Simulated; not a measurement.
# O8S2Li2K2, a composed functional: a self-consistent calculation at fixed positions

Program: an electronic-structure code (development build), plane waves with its own PAW datasets. The cell is strained, with displaced atoms. It was generated, and needn't be a real material.

## Input

Lengths are in Å, energies in eV and positions fractional. Keys for the starting density, mixing and convergence are left out.

```yaml
crystal:
  lattice:
    - [4.999955, 0.099568, -0.047107]
    - [-2.413749, 4.287157, 0.026058]
    - [-0.079096, 0.004856, 8.457903]
  atoms:
    - { symbol: O, position: [0.588245, 0.930233, 0.954239] }
    - { symbol: O, position: [0.637482, 0.593425, 0.45886] }
    - { symbol: O, position: [0.058776, 0.660571, 0.953286] }
    - { symbol: O, position: [0.401642, 0.051729, 0.451403] }
    - { symbol: O, position: [0.339427, 0.401228, 0.949101] }
    - { symbol: O, position: [0.943266, 0.347748, 0.44944] }
    - { symbol: S, position: [0.334197, 0.653137, 0.900795] }
    - { symbol: S, position: [0.65789, 0.34014, 0.40193] }
    - { symbol: Li, position: [0.34051, 0.671683, 0.511194] }
    - { symbol: Li, position: [0.673528, 0.342698, 0.022198] }
    - { symbol: K, position: [0.001443, 0.009385, 0.193578] }
    - { symbol: K, position: [0.010566, 0.01072, 0.6884] }
    - { symbol: O, position: [0.340208, 0.668631, 0.732468] }
    - { symbol: O, position: [0.659872, 0.329351, 0.221659] }
kpoints:
  mp_grid: { grid: [4, 4, 2], shift: [0.0, 0.5, 0.5] }
magnetization:
  spin_polarized: false
scf:
  occupations: { method: fermi_dirac }
  lower_state_search: "off"
hamiltonian:
  pseudopotentials: { kind: paw }
  xc: { exchange: r2scan, correlation: pbesol }
basis:
  ecutwfc: 500
```

## Result

- Free energy: -9885.3155 eV per cell, -706.0940 eV per atom (its zero depends on the PAW datasets)
- Energy extrapolated to zero smearing: -9885.3155 eV per cell
- Valence electrons: 84
- k-points at the start of the run: 16
- Spin: not polarised

Electrons near each atom are the smooth valence density's integral over a sphere (radii in Å: O 0.95, S 1.32, Li 1.40, K 1.40). The spheres may overlap, only waves up to 11 Å⁻¹ are summed, and the values aren't ionic charges.

| Atom | Electrons |
|---|---|
| O 1 | 6.11 |
| O 2 | 6.16 |
| O 3 | 6.05 |
| O 4 | 6.06 |
| O 5 | 6.29 |
| O 6 | 6.05 |
| S 7 | 11.78 |
| S 8 | 10.66 |
| Li 9 | 4.41 |
| Li 10 | 4.34 |
| K 11 | 7.85 |
| K 12 | 7.84 |
| O 13 | 6.13 |
| O 14 | 5.99 |

Long-wave Fourier components of the smooth valence density, as the integral over the cell of the density times exp(-iG·r), in electrons:

| h k l | d, Å | Re | Im |
|---|---|---|---|
| 0 0 1 | 8.457 | 0.15 | -0.06 |
| 1 0 0 | 4.405 | -3.83 | -1.33 |
| 0 1 0 | 4.334 | -3.07 | -0.22 |
| 1 -1 0 | 4.256 | -1.94 | 0.91 |
| 0 0 2 | 4.228 | 13.3 | 11.7 |
| 1 0 -1 | 3.932 | -14.1 | -5.23 |
| 1 0 1 | 3.882 | 14.7 | -5.37 |
| 0 1 1 | 3.860 | -14.8 | 5.26 |
| 0 1 -1 | 3.855 | 14.0 | 6.04 |
| 1 -1 -1 | 3.828 | 13.7 | 4.81 |
| 1 -1 1 | 3.776 | -14.3 | 5.71 |
| 1 0 -2 | 3.075 | -10.7 | 9.85 |
| 0 1 2 | 3.029 | -10.3 | -8.64 |
| 1 0 2 | 3.027 | -7.94 | -9.41 |

This state isn't known to be the ground state.
